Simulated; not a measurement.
# CoO2H, PBE +U with spin-orbit coupling: a self-consistent calculation at fixed positions

Program: an electronic-structure code (development build), plane waves with its own PAW datasets. The cell is a crystal's, with a point defect. It was generated, and needn't be a real material.

## Input

Lengths are in Å, energies in eV and positions fractional. Keys for the starting density, mixing and convergence are left out.

```yaml
crystal:
  lattice:
    - [3.306273, -0.00206, -0.001991]
    - [-1.654921, 2.859281, 0.000358]
    - [-0.002907, -0.001075, 4.823979]
  atoms:
    - { symbol: Co, position: [0.000626, 0.000278, 0.996481], spin: 3, spin_axis: [-0.0006, -0.00022, 1.0] }
    - { symbol: O, position: [0.33016, 0.666431, 0.222477] }
    - { symbol: O, position: [0.665912, 0.338048, 0.775689] }
    - { symbol: H, position: [0.33334, 0.666776, 0.429811] }
kpoints:
  mp_grid: { grid: [6, 6, 4], shift: [0.5, 0.0, 0.0] }
magnetization:
  noncollinear: true
  spin_orbit: true
scf:
  occupations: { method: fermi_dirac }
hamiltonian:
  pseudopotentials: { kind: paw_fr }
  xc: pbe
  hubbard:
    projectors: all-electron-ortho-atomic
    sites: [{ species: Co, l: d, u_eff: 1.01 }]
basis:
  ecutwfc: 420
```

## Result

- Free energy: -6273.9008 eV per cell, -1568.4752 eV per atom (its zero depends on the PAW datasets)
- Energy extrapolated to zero smearing: -6273.8739 eV per cell
- Valence electrons: 30
- k-points at the start of the run: 144
- Spin: spinor wavefunctions
- Total spin moment of the cell: about (1.7, 3.5, 0.3) μB

Electrons near each atom are the smooth valence density's integral over a sphere (radii in Å: Co 1.39, O 0.95, H 0.66). The spheres may overlap, only waves up to 11 Å⁻¹ are summed, and the values aren't ionic charges. The spin moments are the program's own, under a smooth weight round each atom that overlaps its neighbours', so an atom can show some of a neighbour's spin and they needn't add up to the total.

| Atom | Electrons | Spin moment (x, y, z), μB |
|---|---|---|
| Co 1 | 15.98 | 1.23, 2.58, 0.20 |
| O 2 | 5.75 | 0.15, 0.32, 0.02 |
| O 3 | 5.45 | 0.32, 0.68, 0.05 |
| H 4 | 0.95 | 0.07, 0.14, 0.01 |

Eigenvalues of the Hubbard occupation matrices (spin and orbital together):

- Co 1 3d: 0.13 0.15 0.41 0.42 0.95 0.99 0.99 1.00 1.00 1.00

Long-wave Fourier components of the smooth valence density, as the integral over the cell of the density times exp(-iG·r), in electrons:

| h k l | d, Å | Re | Im |
|---|---|---|---|
| 0 0 1 | 4.824 | 15.7 | 0.01 |
| 1 -1 0 | 2.864 | 7.56 | 0.27 |
| 1 0 0 | 2.861 | 7.56 | -0.51 |
| 0 1 0 | 2.858 | 7.39 | 0.45 |
| 1 -1 -1 | 2.463 | 3.92 | -0.86 |
| 1 0 -1 | 2.462 | 17.3 | -0.07 |
| 1 -1 1 | 2.462 | 17.3 | 0.23 |
| 0 1 -1 | 2.459 | 3.99 | -0.56 |
| 1 0 1 | 2.459 | 3.93 | 0.51 |
| 0 1 1 | 2.458 | 17.2 | 0.00 |
| 0 0 2 | 2.412 | 4.03 | 0.71 |
| 1 -1 -2 | 1.845 | 9.89 | -0.22 |
| 1 0 -2 | 1.845 | 12.6 | -0.37 |
| 1 -1 2 | 1.844 | 12.5 | 0.47 |

This state isn't known to be the ground state.
